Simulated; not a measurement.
# Ir3CeB, PBE: a self-consistent calculation at fixed positions

Program: an electronic-structure code (development build), plane waves with its own PAW datasets. The cell is a known structure type with other elements put in, then strained and with its atoms displaced. It was generated, and needn't be a real material.

## Input

Lengths are in Å, energies in eV and positions fractional. Keys for the starting density, mixing and convergence are left out.

```yaml
crystal:
  lattice:
    - [4.414214, -0.000291, 0.063502]
    - [-0.000291, 4.333538, -0.08719]
    - [0.063502, -0.08719, 4.244271]
  atoms:
    - { symbol: Ir, position: [0.999872, 0.477771, 0.524763], spin: 1, spin_axis: [-0.37292, -0.91041, 0.17912] }
    - { symbol: Ir, position: [0.504228, 0.004737, 0.48946], spin: 1, spin_axis: [0.36745, -0.63141, -0.68286] }
    - { symbol: Ir, position: [0.507966, 0.480663, 0.003913], spin: 1, spin_axis: [0.30921, -0.87792, 0.36558] }
    - { symbol: Ce, position: [0.980292, 0.989269, 0.022511], spin: 1, spin_axis: [0.74583, 0.1096, 0.65706] }
    - { symbol: B, position: [0.503056, 0.545452, 0.50211] }
kpoints:
  mp_grid: { grid: [4, 4, 4], shift: [0.5, 0.0, 0.5] }
magnetization:
  noncollinear: true
  spin_orbit: false
scf:
  occupations: { method: fermi_dirac }
hamiltonian:
  pseudopotentials: { kind: paw }
  xc: pbe
basis:
  ecutwfc: 420
```

## Result

- Free energy: -42539.9303 eV per cell, -8507.9861 eV per atom (its zero depends on the PAW datasets)
- Energy extrapolated to zero smearing: -42539.8423 eV per cell
- Valence electrons: 66
- k-points at the start of the run: 64
- Spin: spinor wavefunctions, with every site's spin moment under 0.01 μB

Electrons near each atom are the smooth valence density's integral over a sphere (radii in Å: Ir 1.40, Ce 1.40, B 1.15). The spheres may overlap, only waves up to 11 Å⁻¹ are summed, and the values aren't ionic charges.

| Atom | Electrons |
|---|---|
| Ir 1 | 15.96 |
| Ir 2 | 16.07 |
| Ir 3 | 16.04 |
| Ce 4 | 9.42 |
| B 5 | 3.39 |

Long-wave Fourier components of the smooth valence density, as its integral over the cell times exp(-iG·r), in electrons:

| h k l | d, Å | Re | Im |
|---|---|---|---|
| 1 0 0 | 4.413 | -7.73 | 2.00 |
| 0 1 0 | 4.331 | -7.39 | -2.69 |
| 0 0 1 | 4.240 | -7.53 | -0.18 |
| 1 0 1 | 3.103 | -3.93 | 2.65 |
| 0 1 -1 | 3.093 | -4.54 | 3.05 |
| 1 1 0 | 3.092 | -4.17 | 0.31 |
| 1 -1 0 | 3.090 | -4.22 | 0.36 |
| 1 0 -1 | 3.014 | -4.20 | -1.03 |
| 0 1 1 | 2.970 | -4.17 | -2.26 |
| 1 -1 1 | 2.558 | 26.6 | -4.03 |
| 1 1 -1 | 2.509 | 25.8 | 3.48 |
| 1 1 1 | 2.488 | 26.1 | 0.82 |
| 1 -1 -1 | 2.440 | 25.2 | -1.23 |
| 2 0 0 | 2.206 | 22.9 | -0.52 |

This state isn't known to be the ground state. An open f shell has many self-consistent states, and a run often ends in a higher one.
